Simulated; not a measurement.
# Sr2Fe2N6Li6, a composed functional: a self-consistent calculation at fixed positions

Program: an electronic-structure code (development build), plane waves with its own PAW datasets. The cell is a known structure type with other elements put in, then strained and with its atoms displaced. It was generated, and needn't be a real material.

## Input

Lengths are in Å, energies in eV and positions fractional. Keys for the starting density, mixing and convergence are left out.

```yaml
crystal:
  lattice:
    - [5.76389, 0.014659, -0.032951]
    - [-2.86925, 5.090159, -0.010889]
    - [-2.913493, 1.657522, 6.353006]
  atoms:
    - { symbol: Sr, position: [0.336684, 0.658755, 0.007589] }
    - { symbol: Sr, position: [0.659862, 0.351877, 0.991121] }
    - { symbol: Fe, position: [0.075929, 0.955388, 0.203104] }
    - { symbol: Fe, position: [0.934641, 0.049217, 0.81229] }
    - { symbol: "N", position: [0.195944, 0.092336, 0.715504] }
    - { symbol: "N", position: [0.900978, 0.365457, 0.731806] }
    - { symbol: "N", position: [0.622754, 0.806915, 0.73735] }
    - { symbol: "N", position: [0.802697, 0.906422, 0.27346] }
    - { symbol: "N", position: [0.084263, 0.611438, 0.271228] }
    - { symbol: "N", position: [0.396537, 0.202521, 0.272319] }
    - { symbol: Li, position: [0.233442, 0.511144, 0.614264] }
    - { symbol: Li, position: [0.490337, 0.107911, 0.614648] }
    - { symbol: Li, position: [0.909948, 0.785423, 0.606502] }
    - { symbol: Li, position: [0.758934, 0.470787, 0.397037] }
    - { symbol: Li, position: [0.504348, 0.892698, 0.384496] }
    - { symbol: Li, position: [0.117514, 0.238867, 0.393233] }
kpoints:
  mp_grid: { grid: [4, 4, 3], shift: [0.0, 0.5, 0.5] }
magnetization:
  spin_polarized: false
scf:
  occupations: { method: cold, width: 0.0613 }
  lower_state_search: "off"
hamiltonian:
  pseudopotentials: { kind: paw }
  xc:
    exchange: { pbe: { weight: 1.0, kappa: 0.895, mu: 0.2561 } }
    correlation: pbe
basis:
  ecutwfc: 420
```

## Result

- Free energy: -19683.6726 eV per cell, -1230.2295 eV per atom (its zero depends on the PAW datasets)
- Energy extrapolated to zero smearing: -19683.6740 eV per cell
- Valence electrons: 100
- k-points at the start of the run: 24
- Spin: not polarised

Electrons near each atom are the smooth valence density's integral over a sphere (radii in Å: Sr 1.40, Fe 1.40, N 1.02, Li 1.40). The spheres may overlap, only waves up to 11 Å⁻¹ are summed, and the values aren't ionic charges.

| Atom | Electrons |
|---|---|
| Sr 1 | 8.15 |
| Sr 2 | 8.16 |
| Fe 3 | 17.17 |
| Fe 4 | 17.25 |
| N 5 | 4.88 |
| N 6 | 4.83 |
| N 7 | 4.95 |
| N 8 | 4.90 |
| N 9 | 4.78 |
| N 10 | 4.94 |
| Li 11 | 3.31 |
| Li 12 | 3.52 |
| Li 13 | 3.43 |
| Li 14 | 3.41 |
| Li 15 | 3.42 |
| Li 16 | 3.43 |

Long-wave Fourier components of the smooth valence density, as its integral over the cell times exp(-iG·r), in electrons:

| h k l | d, Å | Re | Im |
|---|---|---|---|
| 0 0 1 | 6.345 | 10.1 | -0.32 |
| 0 1 0 | 4.937 | 22.0 | -1.00 |
| 1 -1 -1 | 4.847 | 21.7 | 0.68 |
| 1 0 0 | 4.843 | 20.6 | -0.57 |
| 1 0 -1 | 4.474 | 13.2 | 0.52 |
| 0 1 1 | 4.473 | 9.77 | 0.65 |
| 1 -1 0 | 4.423 | 15.0 | -0.59 |
| 0 1 -1 | 3.497 | -7.15 | 0.23 |
| 1 -1 -2 | 3.457 | -8.59 | -0.47 |
| 1 0 1 | 3.430 | -9.75 | 0.96 |
| 0 0 2 | 3.172 | -26.8 | 1.85 |
| 1 0 -2 | 3.058 | -14.1 | -0.54 |
| 0 1 2 | 3.035 | -19.5 | 0.98 |
| 1 -1 1 | 3.024 | -14.4 | 1.19 |

This state isn't known to be the ground state.
